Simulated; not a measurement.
# Rh4Mg4Pr4, r2SCAN: a self-consistent calculation at fixed positions

Program: an electronic-structure code (development build), plane waves with its own PAW datasets. The cell is strained, with displaced atoms. It was generated, and needn't be a real material.

## Input

Lengths are in Å, energies in eV and positions fractional. Keys for the starting density, mixing and convergence are left out.

```yaml
crystal:
  lattice:
    - [6.996281, 0.11546, 0.00741]
    - [0.066557, 4.067337, -0.123533]
    - [0.008928, -0.258205, 9.22467]
  atoms:
    - { symbol: Rh, position: [0.254289, 0.241512, 0.373414] }
    - { symbol: Rh, position: [0.241796, 0.734898, 0.880387] }
    - { symbol: Rh, position: [0.747688, 0.249374, 0.126324] }
    - { symbol: Rh, position: [0.739121, 0.756854, 0.630535] }
    - { symbol: Mg, position: [0.135249, 0.225365, 0.05692] }
    - { symbol: Mg, position: [0.370693, 0.752966, 0.564086] }
    - { symbol: Mg, position: [0.649403, 0.245431, 0.454817] }
    - { symbol: Mg, position: [0.858899, 0.738846, 0.948411] }
    - { symbol: Pr, position: [0.046039, 0.261915, 0.682599] }
    - { symbol: Pr, position: [0.462067, 0.755683, 0.187522] }
    - { symbol: Pr, position: [0.526033, 0.245582, 0.831466] }
    - { symbol: Pr, position: [0.96906, 0.743982, 0.321569] }
kpoints:
  mp_grid: { grid: [3, 5, 2], shift: [0.0, 0.5, 0.5] }
magnetization:
  spin_polarized: false
scf:
  occupations: { method: methfessel_paxton, width: 0.0294 }
hamiltonian:
  pseudopotentials: { kind: paw }
  xc: r2scan
basis:
  ecutwfc: 500
```

## Result

- Free energy: -61162.2867 eV per cell, -5096.8572 eV per atom (its zero depends on the PAW datasets)
- Energy extrapolated to zero smearing: -61162.2866 eV per cell
- Valence electrons: 160
- k-points at the start of the run: 15
- Spin: not polarised

Electrons near each atom are the smooth valence density's integral over a sphere (radii in Å: Rh 1.40, Mg 1.40, Pr 1.40). The spheres may overlap, only waves up to 11 Å⁻¹ are summed, and the values aren't ionic charges.

| Atom | Electrons |
|---|---|
| Rh 1 | 16.30 |
| Rh 2 | 16.35 |
| Rh 3 | 16.30 |
| Rh 4 | 16.30 |
| Mg 5 | 9.11 |
| Mg 6 | 9.09 |
| Mg 7 | 9.09 |
| Mg 8 | 9.09 |
| Pr 9 | 10.42 |
| Pr 10 | 10.45 |
| Pr 11 | 10.45 |
| Pr 12 | 10.43 |

Long-wave Fourier components of the smooth valence density, as its integral over the cell times exp(-iG·r), in electrons:

| h k l | d, Å | Re | Im |
|---|---|---|---|
| 0 0 1 | 9.213 | 1.16 | 0.07 |
| 1 0 0 | 6.993 | -0.99 | -0.85 |
| 1 0 1 | 5.580 | 6.19 | -1.29 |
| 1 0 -1 | 5.561 | 6.18 | 0.11 |
| 0 0 2 | 4.606 | 3.38 | -0.41 |
| 0 1 0 | 4.061 | 0.77 | 0.05 |
| 1 0 2 | 3.853 | 31.0 | 2.85 |
| 1 0 -2 | 3.841 | -30.9 | -0.34 |
| 0 1 -1 | 3.798 | 19.1 | 1.91 |
| 0 1 1 | 3.638 | -21.0 | -1.76 |
| 1 1 0 | 3.563 | -1.51 | -0.42 |
| 2 0 0 | 3.497 | -29.1 | -2.58 |
| 1 -1 0 | 3.462 | -0.61 | 0.24 |
| 1 1 -1 | 3.380 | 16.1 | 3.13 |

This state isn't known to be the ground state.
